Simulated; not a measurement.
# CoC2N2, a composed functional: a self-consistent calculation at fixed positions

Program: an electronic-structure code (development build), plane waves with its own PAW datasets. The system is an isolated atom, molecule or cluster in a periodic box.

## Input

Lengths are in Å, energies in eV and positions fractional. Keys for the starting density, mixing and convergence are left out.

```yaml
crystal:
  lattice:
    - [17.433922, 0.0, 0.0]
    - [0.0, 17.433922, 0.0]
    - [0.0, 0.0, 17.433922]
  atoms:
    - { symbol: Co, position: [0.5, 0.5, 0.5], spin: 3 }
    - { symbol: C, position: [0.5, 0.5, 0.611265979] }
    - { symbol: "N", position: [0.5, 0.5, 0.677802928] }
    - { symbol: C, position: [0.5, 0.5, 0.388734021] }
    - { symbol: "N", position: [0.5, 0.5, 0.322197072] }
kpoints:
  mp_grid: { grid: [1, 1, 1], shift: [0.0, 0.0, 0.0] }
magnetization:
  spin_polarized: true
scf:
  occupations: { method: fermi_dirac }
hamiltonian:
  pseudopotentials: { kind: paw }
  xc: { exchange: r2scan, correlation: pbesol }
basis:
  ecutwfc: 500
```

## Result

- Free energy: -6407.1473 eV per cell, -1281.4295 eV per atom (its zero depends on the PAW datasets)
- Energy extrapolated to zero smearing: -6407.1473 eV per cell
- Valence electrons: 35
- k-points at the start of the run: 1 (the crystal's symmetry wasn't imposed)
- Spin: collinear
- Total spin moment of the cell: about 3.0 μB

Electrons near each atom are the smooth valence density's integral over a sphere (radii in Å: Co 1.39, C 1.06, N 1.02). The spheres may overlap, only waves up to 11 Å⁻¹ are summed, and the values aren't ionic charges. The spin moments are the program's own, from other spheres that don't overlap.

| Atom | Electrons | Spin moment, μB |
|---|---|---|
| Co 1 | 16.17 | 2.41 |
| C 2 | 4.69 | -0.01 |
| N 3 | 5.22 | 0.03 |
| C 4 | 4.69 | -0.01 |
| N 5 | 5.22 | 0.03 |

Long-wave Fourier components of the smooth valence density, as its integral over the cell times exp(-iG·r), in electrons:

| h k l | d, Å | Re | Im |
|---|---|---|---|
| 0 0 1 | 17.434 | -26.8 | 0.00 |
| 0 1 0 | 17.434 | -34.6 | 0.00 |
| 1 0 0 | 17.434 | -34.6 | 0.00 |
| 0 1 1 | 12.328 | 26.5 | 0.00 |
| 0 1 -1 | 12.328 | 26.5 | 0.00 |
| 1 0 1 | 12.328 | 26.5 | 0.00 |
| 1 0 -1 | 12.328 | 26.5 | 0.00 |
| 1 1 0 | 12.328 | 34.1 | 0.00 |
| 1 -1 0 | 12.328 | 34.1 | 0.00 |
| 1 1 1 | 10.066 | -26.2 | 0.00 |
| 1 1 -1 | 10.066 | -26.2 | 0.00 |
| 1 -1 1 | 10.066 | -26.2 | 0.00 |
| 1 -1 -1 | 10.066 | -26.2 | 0.00 |
| 0 0 2 | 8.717 | 10.8 | 0.00 |

This state isn't known to be the ground state.
